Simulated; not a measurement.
# SmCo5, PBE: a self-consistent calculation at fixed positions

Program: an electronic-structure code (development build), plane waves with its own PAW datasets. The cell is strained, with displaced atoms. It was generated, and needn't be a real material.

## Input

Lengths are in Å, energies in eV and positions fractional. Keys for the starting density, mixing and convergence are left out.

```yaml
crystal:
  lattice:
    - [5.085376, 0.071915, 0.064769]
    - [-2.480408, 4.35635, -0.087221]
    - [0.051328, -0.05018, 3.930417]
  atoms:
    - { symbol: Sm, position: [0.978597, 0.959069, 0.016635] }
    - { symbol: Co, position: [0.288623, 0.658066, 0.054522] }
    - { symbol: Co, position: [0.677501, 0.32725, 0.999018] }
    - { symbol: Co, position: [0.563781, 0.018192, 0.467573] }
    - { symbol: Co, position: [0.519833, 0.506177, 0.505521] }
    - { symbol: Co, position: [0.019121, 0.544879, 0.480059] }
kpoints:
  mp_grid: { grid: [4, 4, 5], shift: [0.0, 0.5, 0.0] }
magnetization:
  spin_polarized: false
scf:
  occupations: { method: fermi_dirac }
  lower_state_search: "off"
hamiltonian:
  pseudopotentials: { kind: paw }
  xc: pbe
basis:
  ecutwfc: 420
```

## Result

- Free energy: -33869.7435 eV per cell, -5644.9573 eV per atom (its zero depends on the PAW datasets)
- Energy extrapolated to zero smearing: -33869.2423 eV per cell
- Valence electrons: 101
- k-points at the start of the run: 40
- Spin: not polarised

Electrons near each atom are the smooth valence density's integral over a sphere (radii in Å: Sm 1.40, Co 1.39). The spheres may overlap, only waves up to 11 Å⁻¹ are summed, and the values aren't ionic charges.

| Atom | Electrons |
|---|---|
| Sm 1 | 13.79 |
| Co 2 | 17.01 |
| Co 3 | 16.84 |
| Co 4 | 16.81 |
| Co 5 | 16.72 |
| Co 6 | 17.08 |

Long-wave Fourier components of the smooth valence density, as its integral over the cell times exp(-iG·r), in electrons:

| h k l | d, Å | Re | Im |
|---|---|---|---|
| 1 0 0 | 4.455 | -11.9 | 6.34 |
| 0 1 0 | 4.390 | -17.7 | 5.27 |
| 1 -1 0 | 4.345 | -20.9 | -2.03 |
| 0 0 1 | 3.929 | -3.74 | -9.96 |
| 1 -1 1 | 2.966 | 8.10 | 3.44 |
| 0 1 -1 | 2.966 | 4.20 | -1.53 |
| 1 0 1 | 2.961 | 8.14 | -3.46 |
| 1 0 -1 | 2.932 | 14.6 | -4.35 |
| 0 1 1 | 2.891 | 11.9 | -1.61 |
| 1 -1 -1 | 2.864 | 0.84 | -9.14 |
| 1 1 0 | 2.568 | 19.8 | 14.5 |
| 2 -1 0 | 2.541 | 14.6 | -1.62 |
| 1 -2 0 | 2.505 | 16.5 | 5.04 |
| 2 0 0 | 2.227 | 17.6 | -14.3 |

This state isn't known to be the ground state.
